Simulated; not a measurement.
# Si2Co2Gd, PBE: a self-consistent calculation at fixed positions

Program: an electronic-structure code (development build), plane waves with its own PAW datasets. The cell is a known structure type with other elements put in, at an estimated volume. It was generated, and needn't be a real material.

## Input

Lengths are in Å, energies in eV and positions fractional. Keys for the starting density, mixing and convergence are left out.

```yaml
crystal:
  lattice:
    - [0.0, 4.02546362, 0.0]
    - [4.02546362, 0.0, 0.0]
    - [2.01273231, 2.01273231, -4.73107442]
  atoms:
    - { symbol: Si, position: [0.375, 0.375, 0.25] }
    - { symbol: Si, position: [0.625, 0.625, 0.75] }
    - { symbol: Co, position: [0.75, 0.25, 0.5] }
    - { symbol: Co, position: [0.25, 0.75, 0.5] }
    - { symbol: Gd, position: [0.0, 0.0, 0.0] }
kpoints:
  mp_grid: { grid: [5, 5, 4], shift: [0.0, 0.0, 0.0] }
magnetization:
  spin_polarized: true
scf:
  occupations: { method: tetrahedron }
hamiltonian:
  pseudopotentials: { kind: paw }
  xc: pbe
basis:
  ecutwfc: 420
```

## Result

- Free energy: -20859.9846 eV per cell, -4171.9969 eV per atom (its zero depends on the PAW datasets)
- Valence electrons: 60
- k-points at the start of the run: 33
- Spin: collinear
- Total spin moment of the cell: about 7.3 μB

Electrons near each atom are the smooth valence density's integral over a sphere (radii in Å: Si 1.40, Co 1.39, Gd 1.40). The spheres may overlap, only waves up to 11 Å⁻¹ are summed, and the values aren't ionic charges. The spin moments are the program's own, from other spheres that don't overlap.

| Atom | Electrons | Spin moment, μB |
|---|---|---|
| Si 1 | 3.74 | -0.01 |
| Si 2 | 3.74 | -0.01 |
| Co 3 | 16.90 | 0.16 |
| Co 4 | 16.90 | 0.16 |
| Gd 5 | 15.77 | 6.96 |

Long-wave Fourier components of the smooth valence density, as its integral over the cell times exp(-iG·r), in electrons:

| h k l | d, Å | Re | Im |
|---|---|---|---|
| 0 0 1 | 4.731 | -15.9 | 0.00 |
| 0 1 0 | 3.704 | 9.73 | 0.00 |
| 1 0 0 | 3.704 | 9.73 | 0.00 |
| 0 1 1 | 3.704 | 9.73 | 0.00 |
| 1 0 1 | 3.704 | 9.73 | 0.00 |
| 1 1 1 | 2.846 | -12.8 | 0.00 |
| 1 -1 0 | 2.846 | -12.8 | 0.00 |
| 0 1 2 | 2.483 | 9.36 | 0.00 |
| 0 1 -1 | 2.483 | 9.36 | 0.00 |
| 1 0 2 | 2.483 | 9.36 | 0.00 |
| 1 0 -1 | 2.483 | 9.36 | 0.00 |
| 1 1 0 | 2.439 | 30.7 | 0.00 |
| 1 1 2 | 2.439 | 30.7 | 0.00 |
| 1 -1 1 | 2.439 | 30.7 | 0.00 |

This state isn't known to be the ground state.
